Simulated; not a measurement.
# Ga2Na2As4K4, a composed functional: a self-consistent calculation at fixed positions

Program: an electronic-structure code (development build), plane waves with its own PAW datasets. The cell is strained, with displaced atoms. It was generated, and needn't be a real material.

## Input

Lengths are in Å, energies in eV and positions fractional. Keys for the starting density, mixing and convergence are left out.

```yaml
crystal:
  lattice:
    - [0.098041, -0.088663, 7.054425]
    - [6.853984, -0.142508, 0.10042]
    - [3.221255, 7.474158, -3.576873]
  atoms:
    - { symbol: Ga, position: [0.753461, 0.502811, 0.010937] }
    - { symbol: Ga, position: [0.262122, 0.489103, 6.4e-05] }
    - { symbol: Na, position: [0.227253, 0.029436, 0.972149] }
    - { symbol: Na, position: [0.7344, 0.997468, 0.012997] }
    - { symbol: As, position: [0.606303, 0.623401, 0.188255] }
    - { symbol: As, position: [0.385131, 0.388126, 0.794829] }
    - { symbol: As, position: [0.896987, 0.825097, 0.796257] }
    - { symbol: As, position: [0.089569, 0.185602, 0.182414] }
    - { symbol: K, position: [0.819848, 0.408337, 0.660209] }
    - { symbol: K, position: [0.161126, 0.560867, 0.359186] }
    - { symbol: K, position: [0.662817, 0.04774, 0.342938] }
    - { symbol: K, position: [0.345813, 0.911009, 0.65248] }
kpoints:
  mp_grid: { grid: [3, 3, 3], shift: [0.5, 0.5, 0.0] }
magnetization:
  spin_polarized: false
scf:
  occupations: { method: fermi_dirac, width: 0.0193 }
  lower_state_search: "off"
hamiltonian:
  pseudopotentials: { kind: paw }
  xc:
    exchange: { pbe: { weight: 1.0, kappa: 0.786, mu: 0.1111 } }
    correlation: lyp
basis:
  ecutwfc: 420
```

## Result

- Free energy: -35656.9558 eV per cell, -2971.4130 eV per atom (its zero depends on the PAW datasets)
- Energy extrapolated to zero smearing: -35656.9558 eV per cell
- Valence electrons: 140
- k-points at the start of the run: 14
- Spin: not polarised

Electrons near each atom are the smooth valence density's integral over a sphere (radii in Å: Ga 1.40, Na 1.40, As 1.40, K 1.40). The spheres may overlap, only waves up to 11 Å⁻¹ are summed, and the values aren't ionic charges.

| Atom | Electrons |
|---|---|
| Ga 1 | 11.81 |
| Ga 2 | 11.79 |
| Na 3 | 8.34 |
| Na 4 | 8.32 |
| As 5 | 13.99 |
| As 6 | 13.97 |
| As 7 | 13.88 |
| As 8 | 13.94 |
| K 9 | 7.83 |
| K 10 | 7.82 |
| K 11 | 7.82 |
| K 12 | 7.83 |

Long-wave Fourier components of the smooth valence density, as its integral over the cell times exp(-iG·r), in electrons:

| h k l | d, Å | Re | Im |
|---|---|---|---|
| 0 0 1 | 7.495 | 41.7 | 1.60 |
| 1 0 -1 | 6.442 | -3.49 | 0.99 |
| 0 1 0 | 6.327 | -15.6 | -1.14 |
| 1 0 0 | 6.319 | 0.27 | 1.13 |
| 0 1 1 | 6.134 | -14.7 | -2.20 |
| 1 1 0 | 4.982 | -4.66 | -0.35 |
| 1 -1 -1 | 4.845 | 6.10 | -0.13 |
| 1 1 -1 | 4.243 | 23.0 | -5.73 |
| 1 0 -2 | 4.125 | -6.27 | -2.91 |
| 0 1 -1 | 4.118 | -3.70 | -3.64 |
| 1 -1 0 | 4.091 | 27.0 | 5.38 |
| 1 1 1 | 4.061 | -23.6 | -0.27 |
| 1 -1 -2 | 4.047 | -22.2 | 0.93 |
| 1 0 1 | 4.029 | 4.93 | 0.22 |

This state isn't known to be the ground state.
